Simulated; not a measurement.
# Li3YBi2, r2SCAN: a self-consistent calculation at fixed positions

Program: an electronic-structure code (development build), plane waves with its own PAW datasets. The cell is a known structure type with other elements put in, then strained and with its atoms displaced. It was generated, and needn't be a real material.

## Input

Lengths are in Å, energies in eV and positions fractional. Keys for the starting density, mixing and convergence are left out.

```yaml
crystal:
  lattice:
    - [4.672748, -0.002332, 0.003712]
    - [-2.338394, 4.050821, -0.002658]
    - [0.005956, -0.001486, 7.501601]
  atoms:
    - { symbol: Li, position: [0.325033, 0.656157, 0.638066] }
    - { symbol: Li, position: [0.616103, 0.236913, 0.355074] }
    - { symbol: Li, position: [0.975867, 0.009768, 0.479086] }
    - { symbol: "Y", position: [0.041462, 0.981285, 0.979167] }
    - { symbol: Bi, position: [0.309444, 0.668939, 0.258757] }
    - { symbol: Bi, position: [0.705889, 0.40754, 0.72445] }
kpoints:
  mp_grid: { grid: [5, 5, 3], shift: [0.5, 0.5, 0.5] }
magnetization:
  spin_polarized: false
scf:
  occupations: { method: fermi_dirac }
  lower_state_search: "off"
hamiltonian:
  pseudopotentials: { kind: paw }
  xc: r2scan
basis:
  ecutwfc: 500
```

## Result

- Free energy: -29301.3114 eV per cell, -4883.5519 eV per atom (its zero depends on the PAW datasets)
- Energy extrapolated to zero smearing: -29301.3101 eV per cell
- Valence electrons: 50
- k-points at the start of the run: 38
- Spin: not polarised

Electrons near each atom are the smooth valence density's integral over a sphere (radii in Å: Li 1.40, Y 1.40, Bi 1.40). The spheres may overlap, only waves up to 11 Å⁻¹ are summed, and the values aren't ionic charges.

| Atom | Electrons |
|---|---|
| Li 1 | 2.82 |
| Li 2 | 2.88 |
| Li 3 | 2.52 |
| Y 4 | 8.67 |
| Bi 5 | 13.06 |
| Bi 6 | 13.09 |

Long-wave Fourier components of the smooth valence density, as its integral over the cell times exp(-iG·r), in electrons:

| h k l | d, Å | Re | Im |
|---|---|---|---|
| 0 0 1 | 7.502 | 0.44 | 0.63 |
| 0 1 0 | 4.050 | -5.90 | 3.73 |
| 1 -1 0 | 4.049 | -3.93 | -3.59 |
| 1 0 0 | 4.046 | -0.53 | -1.60 |
| 0 0 2 | 3.751 | -11.8 | 0.14 |
| 1 -1 1 | 3.566 | 20.1 | 2.16 |
| 0 1 -1 | 3.564 | -4.15 | 5.05 |
| 0 1 1 | 3.563 | 16.5 | -2.33 |
| 1 0 1 | 3.563 | -8.97 | -0.60 |
| 1 -1 -1 | 3.561 | -8.00 | -6.06 |
| 1 0 -1 | 3.559 | 21.1 | -4.40 |
| 1 -1 2 | 2.754 | 13.1 | 1.12 |
| 0 1 -2 | 2.752 | 14.2 | -6.10 |
| 1 0 2 | 2.752 | 11.3 | 0.59 |

This state isn't known to be the ground state.
